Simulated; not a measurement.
# Bi2PrBrO4, PBE: a self-consistent calculation at fixed positions

Program: an electronic-structure code (development build), plane waves with its own PAW datasets. The cell matches entry 1526509 of the Crystallography Open Database, at 0.989 times its volume per atom.

## Input

Lengths are in Å, energies in eV and positions fractional. Keys for the starting density, mixing and convergence are left out.

```yaml
crystal:
  lattice:
    - [3.922847, 0.0, 0.0]
    - [0.0, 3.922847, 0.0]
    - [0.0, 0.0, 9.196647]
  atoms:
    - { symbol: Bi, position: [0.5, 0.5, 0.7234] }
    - { symbol: Bi, position: [0.5, 0.5, 0.2766] }
    - { symbol: Pr, position: [0.0, 0.0, 0.0] }
    - { symbol: Br, position: [0.0, 0.0, 0.5] }
    - { symbol: O, position: [0.5, 0.0, 0.84] }
    - { symbol: O, position: [0.0, 0.5, 0.84] }
    - { symbol: O, position: [0.5, 0.0, 0.16] }
    - { symbol: O, position: [0.0, 0.5, 0.16] }
kpoints:
  mp_grid: { grid: [5, 5, 2], shift: [0.0, 0.0, 0.0] }
magnetization:
  spin_polarized: false
scf:
  occupations: { method: fermi_dirac }
  lower_state_search: "off"
hamiltonian:
  pseudopotentials: { kind: paw }
  xc: pbe
basis:
  ecutwfc: 420
```

## Result

- Free energy: -36785.4260 eV per cell, -4598.1783 eV per atom (its zero depends on the PAW datasets)
- Energy extrapolated to zero smearing: -36785.1830 eV per cell
- Valence electrons: 74
- k-points at the start of the run: 12
- Spin: not polarised

Electrons near each atom are the smooth valence density's integral over a sphere (radii in Å: Bi 1.40, Pr 1.40, Br 1.40, O 0.95). The spheres may overlap, only waves up to 11 Å⁻¹ are summed, and the values aren't ionic charges.

| Atom | Electrons |
|---|---|
| Bi 1 | 12.74 |
| Bi 2 | 12.74 |
| Pr 3 | 10.43 |
| Br 4 | 6.07 |
| O 5 | 5.69 |
| O 6 | 5.69 |
| O 7 | 5.69 |
| O 8 | 5.69 |

Long-wave Fourier components of the smooth valence density, as its integral over the cell times exp(-iG·r), in electrons:

| h k l | d, Å | Re | Im |
|---|---|---|---|
| 0 0 1 | 9.197 | 13.2 | 0.00 |
| 0 0 2 | 4.598 | -16.2 | 0.00 |
| 0 1 0 | 3.923 | -7.75 | 0.00 |
| 1 0 0 | 3.923 | -7.75 | 0.00 |
| 0 1 1 | 3.608 | 6.43 | 0.00 |
| 0 1 -1 | 3.608 | 6.43 | 0.00 |
| 1 0 1 | 3.608 | 6.43 | 0.00 |
| 1 0 -1 | 3.608 | 6.43 | 0.00 |
| 0 0 3 | 3.066 | -7.68 | 0.00 |
| 0 1 2 | 2.984 | 23.2 | 0.00 |
| 0 1 -2 | 2.984 | 23.2 | 0.00 |
| 1 0 2 | 2.984 | 23.2 | 0.00 |
| 1 0 -2 | 2.984 | 23.2 | 0.00 |
| 1 1 0 | 2.774 | 4.68 | 0.00 |

This state isn't known to be the ground state.
